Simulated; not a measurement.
# GdPb3, PBE: a self-consistent calculation at fixed positions

Program: an electronic-structure code (development build), plane waves with its own PAW datasets. The cell matches entry 1523856 of the Crystallography Open Database, at 1.031 times its volume per atom.

## Input

Lengths are in Å, energies in eV and positions fractional. Keys for the starting density, mixing and convergence are left out.

```yaml
crystal:
  lattice:
    - [4.876781, 0.0, 0.0]
    - [0.0, 4.876781, 0.0]
    - [0.0, 0.0, 4.876781]
  atoms:
    - { symbol: Gd, position: [0.0, 0.0, 0.0] }
    - { symbol: Pb, position: [0.0, 0.5, 0.5] }
    - { symbol: Pb, position: [0.5, 0.0, 0.5] }
    - { symbol: Pb, position: [0.5, 0.5, 0.0] }
kpoints:
  mp_grid: { grid: [4, 4, 4], shift: [0.0, 0.0, 0.0] }
magnetization:
  spin_polarized: false
scf:
  occupations: { method: fermi_dirac }
  lower_state_search: "off"
hamiltonian:
  pseudopotentials: { kind: paw }
  xc: pbe
basis:
  ecutwfc: 420
```

## Result

- Free energy: -45046.0580 eV per cell, -11261.5145 eV per atom (its zero depends on the PAW datasets)
- Energy extrapolated to zero smearing: -45045.6300 eV per cell
- Valence electrons: 60
- k-points at the start of the run: 10
- Spin: not polarised

Electrons near each atom are the smooth valence density's integral over a sphere (radii in Å: Gd 1.40, Pb 1.40). The spheres may overlap, only waves up to 11 Å⁻¹ are summed, and the values aren't ionic charges.

| Atom | Electrons |
|---|---|
| Gd 1 | 15.83 |
| Pb 2 | 12.04 |
| Pb 3 | 12.04 |
| Pb 4 | 12.04 |

Long-wave Fourier components of the smooth valence density, as its integral over the cell times exp(-iG·r), in electrons:

| h k l | d, Å | Re | Im |
|---|---|---|---|
| 0 0 1 | 4.877 | 3.46 | 0.00 |
| 0 1 0 | 4.877 | 3.46 | 0.00 |
| 1 0 0 | 4.877 | 3.46 | 0.00 |
| 0 1 1 | 3.448 | 3.12 | 0.00 |
| 0 1 -1 | 3.448 | 3.12 | 0.00 |
| 1 0 1 | 3.448 | 3.12 | 0.00 |
| 1 0 -1 | 3.448 | 3.12 | 0.00 |
| 1 1 0 | 3.448 | 3.12 | 0.00 |
| 1 -1 0 | 3.448 | 3.12 | 0.00 |
| 1 1 1 | 2.816 | 30.8 | 0.00 |
| 1 1 -1 | 2.816 | 30.8 | 0.00 |
| 1 -1 1 | 2.816 | 30.8 | 0.00 |
| 1 -1 -1 | 2.816 | 30.8 | 0.00 |
| 0 0 2 | 2.438 | 26.0 | 0.00 |

This state isn't known to be the ground state.
